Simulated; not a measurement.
# Ti2P2, PBE +U: a self-consistent calculation at fixed positions

Program: an electronic-structure code (development build), plane waves with its own PAW datasets. The cell is a known structure type with other elements put in, at an estimated volume. It was generated, and needn't be a real material.

## Input

Lengths are in Å, energies in eV and positions fractional. Keys for the starting density, mixing and convergence are left out.

```yaml
crystal:
  lattice:
    - [5.03233241, 2.5161662, 2.5161662]
    - [2.5161662, 5.03233241, 2.5161662]
    - [2.5161662, 2.5161662, 5.03233241]
  atoms:
    - { symbol: Ti, position: [0.0, 0.0, 0.0], spin: 1.0 }
    - { symbol: Ti, position: [0.5, 0.5, 0.5], spin: -1.0 }
    - { symbol: P, position: [0.25, 0.25, 0.25] }
    - { symbol: P, position: [0.75, 0.75, 0.75] }
kpoints:
  mp_grid: { grid: [6, 6, 6], shift: [0.0, 0.0, 0.0] }
magnetization:
  spin_polarized: true
scf:
  occupations: { method: fermi_dirac }
hamiltonian:
  pseudopotentials: { kind: paw }
  xc: pbe
  hubbard:
    projectors: all-electron-ortho-atomic
    sites: [{ species: Ti, l: d, u_eff: 5.65 }]
basis:
  ecutwfc: 420
```

## Result

- Free energy: -6505.4705 eV per cell, -1626.3676 eV per atom (its zero depends on the PAW datasets)
- Energy extrapolated to zero smearing: -6505.4675 eV per cell
- Valence electrons: 34
- k-points at the start of the run: 112 (the crystal's symmetry wasn't imposed)
- Spin: collinear
- Total spin moment of the cell: about 0.0 μB

Electrons near each atom are the smooth valence density's integral over a sphere (radii in Å: Ti 1.40, P 1.39). The spheres may overlap, only waves up to 11 Å⁻¹ are summed, and the values aren't ionic charges. The spin moments are the program's own, from other spheres that don't overlap.

| Atom | Electrons | Spin moment, μB |
|---|---|---|
| Ti 1 | 10.94 | 0.92 |
| Ti 2 | 10.95 | -0.89 |
| P 3 | 4.96 | -0.01 |
| P 4 | 4.96 | -0.01 |

Long-wave Fourier components of the smooth valence density, as the integral over the cell of the density times exp(-iG·r), in electrons:

| h k l | d, Å | Re | Im |
|---|---|---|---|
| 0 0 1 | 3.035 | -0.07 | 0.00 |
| 0 1 0 | 3.035 | -0.07 | 0.00 |
| 1 0 0 | 3.035 | -0.05 | 0.00 |
| 0 1 1 | 2.905 | 10.7 | 0.00 |
| 1 0 1 | 2.905 | 10.6 | 0.00 |
| 1 1 0 | 2.905 | 10.6 | 0.00 |
| 2 2 2 | 2.905 | 10.6 | 0.00 |
| 1 2 1 | 2.516 | 14.8 | 0.00 |
| 1 1 2 | 2.516 | 14.8 | 0.00 |
| 2 1 1 | 2.516 | 14.6 | 0.00 |
| 1 2 2 | 2.309 | 0.19 | 0.00 |
| 2 2 1 | 2.309 | 0.02 | 0.00 |
| 2 1 2 | 2.309 | 0.02 | 0.00 |
| 2 3 2 | 1.937 | 0.17 | 0.00 |

This state isn't known to be the ground state.
